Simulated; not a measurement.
# TmZn5, r2SCAN: a self-consistent calculation at fixed positions

Program: an electronic-structure code (development build), plane waves with its own PAW datasets. The cell is a known structure type with other elements put in, at an estimated volume. It was generated, and needn't be a real material.

## Input

Lengths are in Å, energies in eV and positions fractional. Keys for the starting density, mixing and convergence are left out.

```yaml
crystal:
  lattice:
    - [2.709019, 4.692154, 0.0]
    - [-2.709019, 4.692154, 0.0]
    - [0.0, 0.0, 4.208331]
  atoms:
    - { symbol: Tm, position: [0.0, 0.0, 0.0] }
    - { symbol: Zn, position: [0.3333, 0.3334, 0.0] }
    - { symbol: Zn, position: [0.6666, 0.6667, 0.0] }
    - { symbol: Zn, position: [0.5, 0.5, 0.5] }
    - { symbol: Zn, position: [0.5, 0.0, 0.5] }
    - { symbol: Zn, position: [0.0, 0.5, 0.5] }
kpoints:
  mp_grid: { grid: [4, 4, 4], shift: [0.0, 0.0, 0.5] }
magnetization:
  spin_polarized: false
scf:
  occupations: { method: gaussian, width: 0.1074 }
hamiltonian:
  pseudopotentials: { kind: paw }
  xc: r2scan
basis:
  ecutwfc: 500
```

## Result

- Free energy: -29551.8309 eV per cell, -4925.3052 eV per atom (its zero depends on the PAW datasets)
- Energy extrapolated to zero smearing: -29551.7823 eV per cell
- Valence electrons: 83
- k-points at the start of the run: 32 (the crystal's symmetry wasn't imposed)
- Spin: not polarised

Electrons near each atom are the smooth valence density's integral over a sphere (radii in Å: Tm 1.40, Zn 1.40). The spheres may overlap, only waves up to 11 Å⁻¹ are summed, and the values aren't ionic charges.

| Atom | Electrons |
|---|---|
| Tm 1 | 20.66 |
| Zn 2 | 11.37 |
| Zn 3 | 11.37 |
| Zn 4 | 11.32 |
| Zn 5 | 11.32 |
| Zn 6 | 11.32 |

Long-wave Fourier components of the smooth valence density, as the integral over the cell of the density times exp(-iG·r), in electrons:

| h k l | d, Å | Re | Im |
|---|---|---|---|
| 0 1 0 | 4.692 | -1.24 | 0.00 |
| 1 0 0 | 4.692 | -1.24 | 0.00 |
| 1 1 0 | 4.692 | -1.23 | 0.00 |
| 0 0 1 | 4.208 | 8.58 | 0.00 |
| 0 1 1 | 3.133 | 16.1 | 0.00 |
| 0 1 -1 | 3.133 | 16.1 | 0.00 |
| 1 0 1 | 3.133 | 16.1 | 0.00 |
| 1 0 -1 | 3.133 | 16.1 | 0.00 |
| 1 1 1 | 3.133 | 16.1 | 0.00 |
| 1 1 -1 | 3.133 | 16.1 | 0.00 |
| 1 -1 0 | 2.709 | 22.7 | 0.01 |
| 1 2 0 | 2.709 | 22.7 | -0.01 |
| 2 1 0 | 2.709 | 22.7 | 0.01 |
| 0 2 0 | 2.346 | 27.8 | 0.00 |

This state isn't known to be the ground state. Spin polarisation was switched off, and a magnetic state may lie much lower.
